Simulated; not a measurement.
# Li2PbSbS4, r2SCAN: a self-consistent calculation at fixed positions

Program: an electronic-structure code (development build), plane waves with its own PAW datasets. The cell is a known structure type with other elements put in, then strained and with its atoms displaced. It was generated, and needn't be a real material.

## Input

Lengths are in Å, energies in eV and positions fractional. Keys for the starting density, mixing and convergence are left out.

```yaml
crystal:
  lattice:
    - [-3.259033, 3.311507, 3.540097]
    - [3.464349, -3.349386, 3.743306]
    - [3.293897, 3.38425, -3.571748]
  atoms:
    - { symbol: Li, position: [0.755664, 0.256047, 0.498553] }
    - { symbol: Li, position: [0.253206, 0.75339, 0.503267] }
    - { symbol: Pb, position: [0.497778, 0.492876, 0.001841] }
    - { symbol: Sb, position: [0.005699, 0.997436, 0.998784] }
    - { symbol: S, position: [0.340505, 0.345116, 0.378948] }
    - { symbol: S, position: [0.658684, 0.043911, 0.009772] }
    - { symbol: S, position: [0.966471, 0.959308, 0.613897] }
    - { symbol: S, position: [0.036132, 0.650001, 0.01246] }
kpoints:
  mp_grid: { grid: [4, 4, 4], shift: [0.0, 0.5, 0.5] }
magnetization:
  spin_polarized: false
scf:
  occupations: { method: fermi_dirac, width: 0.0578 }
  lower_state_search: "off"
hamiltonian:
  pseudopotentials: { kind: paw }
  xc: r2scan
basis:
  ecutwfc: 500
```

## Result

- Free energy: -22456.4460 eV per cell, -2807.0558 eV per atom (its zero depends on the PAW datasets)
- Energy extrapolated to zero smearing: -22456.4296 eV per cell
- Valence electrons: 59
- k-points at the start of the run: 32
- Spin: not polarised

Electrons near each atom are the smooth valence density's integral over a sphere (radii in Å: Li 1.40, Pb 1.40, Sb 1.40, S 1.32). The spheres may overlap, only waves up to 11 Å⁻¹ are summed, and the values aren't ionic charges.

| Atom | Electrons |
|---|---|
| Li 1 | 2.64 |
| Li 2 | 2.69 |
| Pb 3 | 11.89 |
| Sb 4 | 14.04 |
| S 5 | 5.58 |
| S 6 | 5.60 |
| S 7 | 5.61 |
| S 8 | 5.53 |

Long-wave Fourier components of the smooth valence density, as its integral over the cell times exp(-iG·r), in electrons:

| h k l | d, Å | Re | Im |
|---|---|---|---|
| 0 1 0 | 5.086 | 4.63 | -0.46 |
| 0 1 -1 | 4.952 | 4.55 | -0.82 |
| 1 0 0 | 4.902 | 5.01 | -0.65 |
| 1 0 -1 | 4.821 | 4.35 | -0.33 |
| 0 0 1 | 4.779 | 19.9 | -0.78 |
| 1 -1 0 | 4.728 | 19.7 | -0.97 |
| 1 1 -1 | 3.638 | 9.53 | 0.42 |
| 1 -1 -1 | 3.375 | 12.1 | -0.85 |
| 1 -1 1 | 3.348 | 12.4 | -0.45 |
| 0 2 -1 | 2.948 | 19.5 | -7.89 |
| 1 1 0 | 2.938 | 19.1 | 8.43 |
| 1 1 -2 | 2.853 | 18.2 | 7.82 |
| 0 1 1 | 2.839 | -0.22 | 4.82 |
| 1 -2 0 | 2.827 | -0.13 | 4.77 |

This state isn't known to be the ground state.
